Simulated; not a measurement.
# ErAs, PBE: a self-consistent calculation at fixed positions

Program: an electronic-structure code (development build), plane waves with its own PAW datasets. The cell is a known structure type with other elements put in, then strained and with its atoms displaced. It was generated, and needn't be a real material.

## Input

Lengths are in Å, energies in eV and positions fractional. Keys for the starting density, mixing and convergence are left out.

```yaml
crystal:
  lattice:
    - [0.010569, 2.869131, 2.880908]
    - [2.885796, 0.009803, 2.881674]
    - [2.89593, 2.880031, -0.000331]
  atoms:
    - { symbol: Er, position: [0.021089, 0.977548, 0.990028] }
    - { symbol: As, position: [0.484879, 0.521368, 0.507719] }
kpoints:
  mp_grid: { grid: [5, 5, 5], shift: [0.0, 0.5, 0.5] }
magnetization:
  spin_polarized: false
scf:
  occupations: { method: fermi_dirac }
  lower_state_search: "off"
hamiltonian:
  pseudopotentials: { kind: paw }
  xc: pbe
basis:
  ecutwfc: 420
```

## Result

- Free energy: -16944.6418 eV per cell, -8472.3209 eV per atom (its zero depends on the PAW datasets)
- Energy extrapolated to zero smearing: -16944.3761 eV per cell
- Valence electrons: 37
- k-points at the start of the run: 63
- Spin: not polarised

Electrons near each atom are the smooth valence density's integral over a sphere (radii in Å: Er 1.40, As 1.40). The spheres may overlap, only waves up to 11 Å⁻¹ are summed, and the values aren't ionic charges.

| Atom | Electrons |
|---|---|
| Er 1 | 20.01 |
| As 2 | 14.22 |

Long-wave Fourier components of the smooth valence density, as its integral over the cell times exp(-iG·r), in electrons:

| h k l | d, Å | Re | Im |
|---|---|---|---|
| 0 0 1 | 3.333 | 4.64 | 1.50 |
| 1 1 1 | 3.332 | 4.66 | 2.06 |
| 0 1 0 | 3.317 | 4.59 | 3.63 |
| 1 0 0 | 3.316 | 4.56 | -3.07 |
| 0 1 1 | 2.885 | 23.5 | 1.05 |
| 1 1 0 | 2.881 | 23.9 | -0.27 |
| 1 0 1 | 2.870 | 23.8 | -0.52 |
| 1 1 2 | 2.042 | 17.6 | 0.41 |
| 1 2 1 | 2.039 | 17.3 | 0.61 |
| 1 0 -1 | 2.039 | 17.4 | -0.99 |
| 0 1 -1 | 2.034 | 17.6 | 0.20 |
| 2 1 1 | 2.033 | 17.6 | -0.59 |
| 1 -1 0 | 2.027 | 17.0 | -1.17 |
| 1 2 2 | 1.742 | 2.40 | 3.96 |

This state isn't known to be the ground state.
